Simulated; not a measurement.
# BiKO6Li6, a composed functional: a self-consistent calculation at fixed positions

Program: an electronic-structure code (development build), plane waves with its own PAW datasets. The cell is strained, with displaced atoms. It was generated, and needn't be a real material.

## Input

Lengths are in Å, energies in eV and positions fractional. Keys for the starting density, mixing and convergence are left out.

```yaml
crystal:
  lattice:
    - [4.251968, 2.437967, 2.478883]
    - [-4.292475, 2.485809, 2.501183]
    - [0.02118, -4.927105, 2.49336]
  atoms:
    - { symbol: Bi, position: [0.019332, 0.024997, 0.997379] }
    - { symbol: K, position: [0.489671, 0.4926, 0.500174] }
    - { symbol: O, position: [0.272115, 0.930335, 0.270895] }
    - { symbol: O, position: [0.281716, 0.311808, 0.931903] }
    - { symbol: O, position: [0.897176, 0.286546, 0.285063] }
    - { symbol: O, position: [0.720649, 0.078127, 0.714508] }
    - { symbol: O, position: [0.067109, 0.707339, 0.708137] }
    - { symbol: O, position: [0.713881, 0.726229, 0.082739] }
    - { symbol: Li, position: [0.675103, 0.338026, 0.998655] }
    - { symbol: Li, position: [0.011045, 0.673394, 0.350352] }
    - { symbol: Li, position: [0.304531, 0.003289, 0.666735] }
    - { symbol: Li, position: [0.339702, 0.639581, 0.980755] }
    - { symbol: Li, position: [0.00029, 0.333584, 0.645132] }
    - { symbol: Li, position: [0.672014, 0.9901, 0.320668] }
kpoints:
  mp_grid: { grid: [4, 4, 4], shift: [0.0, 0.0, 0.0] }
magnetization:
  spin_polarized: false
scf:
  occupations: { method: fermi_dirac, width: 0.0517 }
  lower_state_search: "off"
hamiltonian:
  pseudopotentials: { kind: paw }
  xc: { exchange: pbe, correlation: pbe }
basis:
  ecutwfc: 420
```

## Result

- Free energy: -18574.9283 eV per cell, -1326.7806 eV per atom (its zero depends on the PAW datasets)
- Energy extrapolated to zero smearing: -18574.9283 eV per cell
- Valence electrons: 78
- k-points at the start of the run: 36
- Spin: not polarised

Electrons near each atom are the smooth valence density's integral over a sphere (radii in Å: Bi 1.40, K 1.40, O 0.95, Li 1.40). The spheres may overlap, only waves up to 11 Å⁻¹ are summed, and the values aren't ionic charges.

| Atom | Electrons |
|---|---|
| Bi 1 | 13.04 |
| K 2 | 7.85 |
| O 3 | 5.66 |
| O 4 | 5.71 |
| O 5 | 5.66 |
| O 6 | 5.63 |
| O 7 | 5.65 |
| O 8 | 5.63 |
| Li 9 | 3.55 |
| Li 10 | 3.59 |
| Li 11 | 3.34 |
| Li 12 | 3.95 |
| Li 13 | 3.69 |
| Li 14 | 3.78 |

Long-wave Fourier components of the smooth valence density, as the integral over the cell of the density times exp(-iG·r), in electrons:

| h k l | d, Å | Re | Im |
|---|---|---|---|
| 0 1 0 | 5.281 | 8.34 | -2.07 |
| 0 0 1 | 5.257 | 9.51 | -0.27 |
| 1 0 0 | 5.231 | 10.3 | -0.90 |
| 0 1 -1 | 4.288 | 7.34 | -0.34 |
| 1 -1 0 | 4.272 | 7.83 | 1.09 |
| 1 0 -1 | 4.247 | 5.32 | -2.01 |
| 0 1 1 | 3.339 | 9.85 | -2.04 |
| 1 1 0 | 3.333 | 11.1 | -0.44 |
| 1 0 1 | 3.333 | 9.84 | -0.40 |
| 1 -1 1 | 3.322 | 13.6 | 1.85 |
| 1 1 -1 | 3.311 | 13.9 | -2.50 |
| 1 -1 -1 | 3.308 | 15.4 | 1.45 |
| 0 2 0 | 2.640 | 2.01 | -0.45 |
| 0 2 -1 | 2.633 | -11.5 | -1.35 |

This state isn't known to be the ground state.
